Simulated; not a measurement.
# Ag2Bi2Ba2, r2SCAN: a self-consistent calculation at fixed positions

Program: an electronic-structure code (development build), plane waves with its own PAW datasets. The cell is a known structure type with other elements put in, at an estimated volume. It was generated, and needn't be a real material.

## Input

Lengths are in Å, energies in eV and positions fractional. Keys for the starting density, mixing and convergence are left out.

```yaml
crystal:
  lattice:
    - [4.878831, 0.0, 0.0]
    - [-2.439415, 4.225195, 0.0]
    - [0.0, 0.0, 9.743208]
  atoms:
    - { symbol: Ag, position: [0.3333, 0.6667, 0.75] }
    - { symbol: Ag, position: [0.6666, 0.3333, 0.25] }
    - { symbol: Bi, position: [0.3333, 0.6667, 0.25] }
    - { symbol: Bi, position: [0.6666, 0.3333, 0.75] }
    - { symbol: Ba, position: [0.0, 0.0, 0.0] }
    - { symbol: Ba, position: [0.0, 0.0, 0.5] }
kpoints:
  mp_grid: { grid: [4, 4, 2], shift: [0.0, 0.0, 0.5] }
magnetization:
  spin_polarized: false
scf:
  occupations: { method: fermi_dirac }
  lower_state_search: "off"
hamiltonian:
  pseudopotentials: { kind: paw }
  xc: r2scan
basis:
  ecutwfc: 500
```

## Result

- Free energy: -51963.4903 eV per cell, -8660.5817 eV per atom (its zero depends on the PAW datasets)
- Energy extrapolated to zero smearing: -51963.4694 eV per cell
- Valence electrons: 88
- k-points at the start of the run: 7
- Spin: not polarised

Electrons near each atom are the smooth valence density's integral over a sphere (radii in Å: Ag 1.40, Bi 1.40, Ba 1.40). The spheres may overlap, only waves up to 11 Å⁻¹ are summed, and the values aren't ionic charges.

| Atom | Electrons |
|---|---|
| Ag 1 | 18.10 |
| Ag 2 | 18.10 |
| Bi 3 | 13.01 |
| Bi 4 | 13.01 |
| Ba 5 | 7.33 |
| Ba 6 | 7.33 |

Long-wave Fourier components of the smooth valence density, as its integral over the cell times exp(-iG·r), in electrons:

| h k l | d, Å | Re | Im |
|---|---|---|---|
| 0 0 2 | 4.872 | -42.9 | 0.00 |
| 0 1 0 | 4.225 | -15.1 | 0.00 |
| 1 0 0 | 4.225 | -15.1 | -0.01 |
| 1 -1 0 | 4.225 | -15.1 | -0.01 |
| 0 1 1 | 3.876 | -8.05 | 0.00 |
| 0 1 -1 | 3.876 | 8.05 | 0.00 |
| 1 0 1 | 3.876 | 8.05 | 0.00 |
| 1 0 -1 | 3.876 | -8.05 | 0.00 |
| 1 -1 1 | 3.876 | -8.05 | 0.00 |
| 1 -1 -1 | 3.876 | 8.05 | 0.00 |
| 0 1 2 | 3.192 | 29.2 | 0.00 |
| 0 1 -2 | 3.192 | 29.2 | 0.00 |
| 1 0 2 | 3.192 | 29.2 | 0.01 |
| 1 0 -2 | 3.192 | 29.2 | 0.01 |

This state isn't known to be the ground state.
